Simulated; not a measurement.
# Te2OsSc6, PBE with spin-orbit coupling: a self-consistent calculation at fixed positions

Program: an electronic-structure code (development build), plane waves with its own PAW datasets. The cell matches entry 4344168 of the Crystallography Open Database, at 1.013 times its volume per atom.

## Input

Lengths are in Å, energies in eV and positions fractional. Keys for the starting density, mixing and convergence are left out.

```yaml
crystal:
  lattice:
    - [7.659178, 0.0, 0.0]
    - [-3.829589, 6.633047, 0.0]
    - [0.0, 0.0, 3.880302]
  atoms:
    - { symbol: Te, position: [0.3333, 0.6667, 0.0] }
    - { symbol: Te, position: [0.6667, 0.3333, 0.0] }
    - { symbol: Os, position: [0.0, 0.0, 0.5] }
    - { symbol: Sc, position: [0.6126, 0.0, 0.5] }
    - { symbol: Sc, position: [0.3874, 0.3874, 0.5] }
    - { symbol: Sc, position: [0.0, 0.6126, 0.5] }
    - { symbol: Sc, position: [0.2386, 0.0, 0.0] }
    - { symbol: Sc, position: [0.7614, 0.7614, 0.0] }
    - { symbol: Sc, position: [0.0, 0.2386, 0.0] }
kpoints:
  mp_grid: { grid: [3, 3, 5], shift: [0.0, 0.0, 0.5] }
magnetization:
  noncollinear: true
  spin_orbit: true
scf:
  occupations: { method: gaussian, width: 0.0641 }
hamiltonian:
  pseudopotentials: { kind: paw_fr }
  xc: pbe
basis:
  ecutwfc: 420
```

## Result

- Free energy: -38200.6910 eV per cell, -4244.5212 eV per atom (its zero depends on the PAW datasets)
- Energy extrapolated to zero smearing: -38200.6847 eV per cell
- Valence electrons: 114
- k-points at the start of the run: 12
- Spin: spinor wavefunctions, with every site's spin moment under 0.01 μB

Electrons near each atom are the smooth valence density's integral over a sphere (radii in Å: Te 1.40, Os 1.40, Sc 1.40). The spheres may overlap, only waves up to 11 Å⁻¹ are summed, and the values aren't ionic charges.

| Atom | Electrons |
|---|---|
| Te 1 | 14.28 |
| Te 2 | 14.28 |
| Os 3 | 14.96 |
| Sc 4 | 9.51 |
| Sc 5 | 9.51 |
| Sc 6 | 9.51 |
| Sc 7 | 9.72 |
| Sc 8 | 9.72 |
| Sc 9 | 9.72 |

Long-wave Fourier components of the smooth valence density, as its integral over the cell times exp(-iG·r), in electrons:

| h k l | d, Å | Re | Im |
|---|---|---|---|
| 0 1 0 | 6.633 | 6.23 | 0.00 |
| 1 0 0 | 6.633 | 6.23 | 0.00 |
| 1 -1 0 | 6.633 | 6.21 | 0.00 |
| 0 0 1 | 3.880 | 11.3 | 0.00 |
| 1 1 0 | 3.830 | 17.0 | 3.26 |
| 1 -2 0 | 3.830 | 17.0 | 3.26 |
| 2 -1 0 | 3.830 | 17.0 | -3.26 |
| 0 1 1 | 3.349 | -8.89 | 0.00 |
| 0 1 -1 | 3.349 | -8.89 | 0.00 |
| 1 0 1 | 3.349 | -8.89 | 0.00 |
| 1 0 -1 | 3.349 | -8.89 | 0.00 |
| 1 -1 1 | 3.349 | -8.89 | 0.00 |
| 1 -1 -1 | 3.349 | -8.89 | 0.00 |
| 0 2 0 | 3.317 | 1.93 | 0.00 |

This state isn't known to be the ground state.
